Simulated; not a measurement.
# Pr3Ga3Mg3, PBE: a self-consistent calculation at fixed positions

Program: an electronic-structure code (development build), plane waves with its own PAW datasets. The cell is a crystal's, with a point defect. It was generated, and needn't be a real material.

## Input

Lengths are in Å, energies in eV and positions fractional. Keys for the starting density, mixing and convergence are left out.

```yaml
crystal:
  lattice:
    - [3.851813, 6.587757, -0.108024]
    - [-3.600059, 6.442407, -0.062039]
    - [-0.027859, -0.059484, 4.478653]
  atoms:
    - { symbol: Pr, position: [0.423805, 0.57096, 0.999542] }
    - { symbol: Ga, position: [0.56987, 0.99606, 0.99356] }
    - { symbol: Pr, position: [0.003186, 0.40935, 0.008351] }
    - { symbol: Ga, position: [0.005452, 0.992534, 0.988874] }
    - { symbol: Ga, position: [0.333676, 0.339753, 0.48868] }
    - { symbol: Pr, position: [0.659802, 0.66654, 0.478039] }
    - { symbol: Mg, position: [0.737977, 0.263291, 0.485895] }
    - { symbol: Mg, position: [0.230611, 0.019772, 0.481758] }
    - { symbol: Mg, position: [0.996981, 0.754247, 0.506054] }
kpoints:
  mp_grid: { grid: [3, 3, 4], shift: [0.5, 0.0, 0.5] }
magnetization:
  spin_polarized: false
scf:
  occupations: { method: fermi_dirac }
  lower_state_search: "off"
hamiltonian:
  pseudopotentials: { kind: paw }
  xc: pbe
basis:
  ecutwfc: 420
```

## Result

- Free energy: -37923.1480 eV per cell, -4213.6831 eV per atom (its zero depends on the PAW datasets)
- Energy extrapolated to zero smearing: -37922.5518 eV per cell
- Valence electrons: 108
- k-points at the start of the run: 18
- Spin: not polarised

Electrons near each atom are the smooth valence density's integral over a sphere (radii in Å: Pr 1.40, Ga 1.40, Mg 1.40). The spheres may overlap, only waves up to 11 Å⁻¹ are summed, and the values aren't ionic charges.

| Atom | Electrons |
|---|---|
| Pr 1 | 10.53 |
| Ga 2 | 11.73 |
| Pr 3 | 10.49 |
| Ga 4 | 11.94 |
| Ga 5 | 11.97 |
| Pr 6 | 10.73 |
| Mg 7 | 9.06 |
| Mg 8 | 8.95 |
| Mg 9 | 8.98 |

Long-wave Fourier components of the smooth valence density, as the integral over the cell of the density times exp(-iG·r), in electrons:

| h k l | d, Å | Re | Im |
|---|---|---|---|
| 1 0 0 | 6.575 | 0.12 | -1.52 |
| 1 1 0 | 6.510 | 1.32 | 0.72 |
| 0 1 0 | 6.360 | 2.10 | -2.27 |
| 0 0 1 | 4.477 | -5.35 | -2.61 |
| 2 1 0 | 3.814 | 13.3 | -0.36 |
| 1 0 -1 | 3.742 | 2.72 | 1.83 |
| 1 1 -1 | 3.735 | 4.03 | -2.68 |
| 1 -1 0 | 3.724 | 11.3 | -2.36 |
| 1 2 0 | 3.688 | 5.06 | -1.82 |
| 0 1 -1 | 3.666 | 10.5 | 1.72 |
| 1 0 1 | 3.661 | 2.37 | 4.12 |
| 0 1 1 | 3.656 | 8.35 | 4.76 |
| 1 1 1 | 3.645 | 0.24 | -1.13 |
| 2 0 0 | 3.287 | 11.0 | -3.10 |

This state isn't known to be the ground state. Spin polarisation was switched off, and a magnetic state may lie much lower.
